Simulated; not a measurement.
# Pd3Sc, PBE: a self-consistent calculation at fixed positions

Program: an electronic-structure code (development build), plane waves with its own PAW datasets. The cell is a known structure type with other elements put in, then strained and with its atoms displaced. It was generated, and needn't be a real material.

## Input

Lengths are in Å, energies in eV and positions fractional. Keys for the starting density, mixing and convergence are left out.

```yaml
crystal:
  lattice:
    - [4.106613, -0.001131, 0.008438]
    - [-0.001131, 4.168411, 0.007325]
    - [0.008438, 0.007325, 4.103835]
  atoms:
    - { symbol: Pd, position: [0.962572, 0.504727, 0.515315] }
    - { symbol: Pd, position: [0.466951, 0.979781, 0.49276] }
    - { symbol: Pd, position: [0.523013, 0.472011, 0.955747] }
    - { symbol: Sc, position: [0.983739, 0.996038, 0.020726] }
kpoints:
  mp_grid: { grid: [5, 4, 5], shift: [0.0, 0.0, 0.5] }
magnetization:
  spin_polarized: false
scf:
  occupations: { method: methfessel_paxton, width: 0.0217 }
  lower_state_search: "off"
hamiltonian:
  pseudopotentials: { kind: paw }
  xc: pbe
basis:
  ecutwfc: 420
```

## Result

- Free energy: -23057.2639 eV per cell, -5764.3160 eV per atom (its zero depends on the PAW datasets)
- Energy extrapolated to zero smearing: -23057.2639 eV per cell
- Valence electrons: 65
- k-points at the start of the run: 51
- Spin: not polarised

Electrons near each atom are the smooth valence density's integral over a sphere (radii in Å: Pd 1.40, Sc 1.40). The spheres may overlap, only waves up to 11 Å⁻¹ are summed, and the values aren't ionic charges.

| Atom | Electrons |
|---|---|
| Pd 1 | 17.28 |
| Pd 2 | 17.24 |
| Pd 3 | 17.28 |
| Sc 4 | 9.49 |

Long-wave Fourier components of the smooth valence density, as its integral over the cell times exp(-iG·r), in electrons:

| h k l | d, Å | Re | Im |
|---|---|---|---|
| 0 1 0 | 4.168 | -6.26 | -0.08 |
| 1 0 0 | 4.107 | -6.31 | 3.22 |
| 0 0 1 | 4.104 | -6.85 | 3.56 |
| 0 1 1 | 2.930 | -4.09 | -9.07 |
| 1 -1 0 | 2.926 | -5.47 | -7.05 |
| 1 1 0 | 2.925 | -4.47 | -4.94 |
| 0 1 -1 | 2.919 | -5.29 | 1.93 |
| 1 0 1 | 2.909 | -5.42 | -0.37 |
| 1 0 -1 | 2.897 | -3.94 | 4.21 |
| 1 1 1 | 2.388 | 31.9 | 7.29 |
| 1 -1 1 | 2.383 | 32.7 | 2.07 |
| 1 -1 -1 | 2.382 | 30.6 | -0.59 |
| 1 1 -1 | 2.376 | 31.6 | 4.40 |
| 0 2 0 | 2.084 | 27.1 | 4.43 |

This state isn't known to be the ground state.
